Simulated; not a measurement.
# Pb4Mg4Ca4, PBE: a self-consistent calculation at fixed positions

Program: an electronic-structure code (development build), plane waves with its own PAW datasets. The cell is a slab in vacuum. It was generated, and needn't be a real material.

## Input

Lengths are in Å, energies in eV and positions fractional. Keys for the starting density, mixing and convergence are left out.

```yaml
crystal:
  lattice:
    - [7.958096, 0.0, 0.0]
    - [0.11369, 10.395802, 0.0]
    - [0.0, 0.0, 20.43118691]
  atoms:
    - { symbol: Pb, position: [0.302567, 0.701677, 0.50832464] }
    - { symbol: Pb, position: [0.293245, 0.188172, 0.48528132] }
    - { symbol: Pb, position: [0.817208, 0.906981, 0.43644476] }
    - { symbol: Pb, position: [0.753242, 0.429869, 0.43486528] }
    - { symbol: Mg, position: [0.098492, 0.497448, 0.55321819] }
    - { symbol: Mg, position: [0.455639, 0.991542, 0.52881003] }
    - { symbol: Mg, position: [0.511704, 0.388237, 0.57232983] }
    - { symbol: Mg, position: [0.035622, 0.841057, 0.58396935] }
    - { symbol: Ca, position: [0.186084, 0.959431, 0.43345429] }
    - { symbol: Ca, position: [0.378118, 0.426089, 0.41603065] }
    - { symbol: Ca, position: [0.638223, 0.680531, 0.50976804] }
    - { symbol: Ca, position: [0.83699, 0.161621, 0.51438902] }
kpoints:
  mp_grid: { grid: [3, 2, 1], shift: [0.0, 0.5, 0.0] }
magnetization:
  spin_polarized: false
scf:
  occupations: { method: fermi_dirac }
  lower_state_search: "off"
hamiltonian:
  pseudopotentials: { kind: paw }
  xc: pbe
efield:
  axis: 3
  dipole_correction: true
basis:
  ecutwfc: 420
```

## Result

- Free energy: -62582.7220 eV per cell, -5215.2268 eV per atom (its zero depends on the PAW datasets)
- Energy extrapolated to zero smearing: -62582.5236 eV per cell
- Valence electrons: 136
- k-points at the start of the run: 3
- Spin: not polarised

Electrons near each atom are the smooth valence density's integral over a sphere (radii in Å: Pb 1.40, Mg 1.40, Ca 1.40). The spheres may overlap, only waves up to 11 Å⁻¹ are summed, and the values aren't ionic charges.

| Atom | Electrons |
|---|---|
| Pb 1 | 12.20 |
| Pb 2 | 12.23 |
| Pb 3 | 12.06 |
| Pb 4 | 12.04 |
| Mg 5 | 8.70 |
| Mg 6 | 8.92 |
| Mg 7 | 8.70 |
| Mg 8 | 8.70 |
| Ca 9 | 8.54 |
| Ca 10 | 8.42 |
| Ca 11 | 8.51 |
| Ca 12 | 8.34 |

Long-wave Fourier components of the smooth valence density, as the integral over the cell of the density times exp(-iG·r), in electrons:

| h k l | d, Å | Re | Im |
|---|---|---|---|
| 0 0 1 | 20.431 | -126 | -4.51 |
| 0 1 0 | 10.396 | -0.33 | 3.01 |
| 0 0 2 | 10.216 | 101 | 7.26 |
| 0 1 1 | 9.265 | -3.97 | -4.32 |
| 0 1 -1 | 9.265 | 2.99 | -1.26 |
| 1 0 0 | 7.958 | -7.68 | -9.00 |
| 1 0 1 | 7.415 | 12.8 | 10.0 |
| 1 0 -1 | 7.415 | 3.20 | 7.80 |
| 0 1 2 | 7.286 | 8.53 | 5.52 |
| 0 1 -2 | 7.286 | -3.21 | -1.04 |
| 0 0 3 | 6.810 | -66.7 | -7.21 |
| 1 1 0 | 6.353 | 13.5 | 6.43 |
| 1 -1 0 | 6.286 | 11.6 | -12.1 |
| 1 0 2 | 6.278 | -17.4 | -9.98 |

This state isn't known to be the ground state.
